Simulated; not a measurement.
# F2O2CuBe, a composed functional: a self-consistent calculation at fixed positions

Program: an electronic-structure code (development build), plane waves with its own PAW datasets. The cell is a known structure type with other elements put in, at an estimated volume. It was generated, and needn't be a real material.

## Input

Lengths are in Å, energies in eV and positions fractional. Keys for the starting density, mixing and convergence are left out.

```yaml
crystal:
  lattice:
    - [1.078592, -3.295077, 0.0]
    - [0.0, 1.824067, -2.948505]
    - [4.493914, 3.295077, 0.0]
  atoms:
    - { symbol: F, position: [0.356, 0.644, 0.068], spin: 0.0 }
    - { symbol: F, position: [0.644, 0.356, 0.932], spin: 0.0 }
    - { symbol: O, position: [0.102, 0.898, 0.306], spin: 0.0 }
    - { symbol: O, position: [0.898, 0.102, 0.694], spin: 0.0 }
    - { symbol: Cu, position: [0.5, 0.5, 0.5], spin: 1.0 }
    - { symbol: Be, position: [0.0, 0.0, 0.0], spin: 0.0 }
kpoints:
  mp_grid: { grid: [4, 4, 2], shift: [0, 0, 0] }
magnetization:
  spin_polarized: true
scf:
  occupations: { method: fermi_dirac }
hamiltonian:
  pseudopotentials: { kind: paw }
  xc:
    exchange: hjs_pbesol
    correlation: pbesol
    exx: { coeff: 0.16, omega: 0.192 }
basis:
  ecutwfc: 420
```

## Result

The hybrid ran on the mesh above. Its free energy and density were then corrected to a 6×6×4 mesh, by adding the change that a PBEsol run showed between the two meshes.

- Free energy: -9407.1714 eV per cell, -1567.8619 eV per atom (its zero depends on the PAW datasets)
- Valence electrons: 47
- k-points at the start of the run: 14
- Spin: collinear
- Total spin moment of the cell: about 3.0 μB

Electrons near each atom are the smooth valence density's integral over a sphere (radii in Å: F 0.96, O 0.95, Cu 1.40, Be 1.31). The spheres may overlap, only waves up to 11 Å⁻¹ are summed, and the values aren't ionic charges. The spin moments are the program's own, from other spheres that don't overlap.

| Atom | Electrons | Spin moment, μB |
|---|---|---|
| F 1 | 6.68 | 0.29 |
| F 2 | 6.68 | 0.29 |
| O 3 | 5.51 | 0.69 |
| O 4 | 5.51 | 0.69 |
| Cu 5 | 18.11 | 0.78 |
| Be 6 | 3.59 | -0.01 |

Long-wave Fourier components of the smooth valence density, as its integral over the cell times exp(-iG·r), in electrons:

| h k l | d, Å | Re | Im |
|---|---|---|---|
| 0 0 1 | 5.201 | -7.77 | 0.00 |
| 0 1 0 | 2.949 | -13.5 | 0.00 |
| 1 0 0 | 2.949 | -13.5 | 0.00 |
| 1 -1 -1 | 2.949 | -13.5 | 0.00 |
| 0 1 1 | 2.802 | 14.2 | 0.00 |
| 1 -1 0 | 2.802 | 14.2 | 0.00 |
| 1 0 -1 | 2.802 | 14.2 | 0.00 |
| 0 0 2 | 2.600 | 14.3 | 0.00 |
| 1 -1 -2 | 2.379 | -1.42 | 0.00 |
| 0 1 -1 | 2.379 | -1.42 | 0.00 |
| 1 0 1 | 2.379 | -1.42 | 0.00 |
| 0 1 2 | 2.164 | -16.8 | 0.00 |
| 1 0 -2 | 2.164 | -16.8 | 0.00 |
| 1 -1 1 | 2.164 | -16.8 | 0.00 |

This state isn't known to be the ground state.
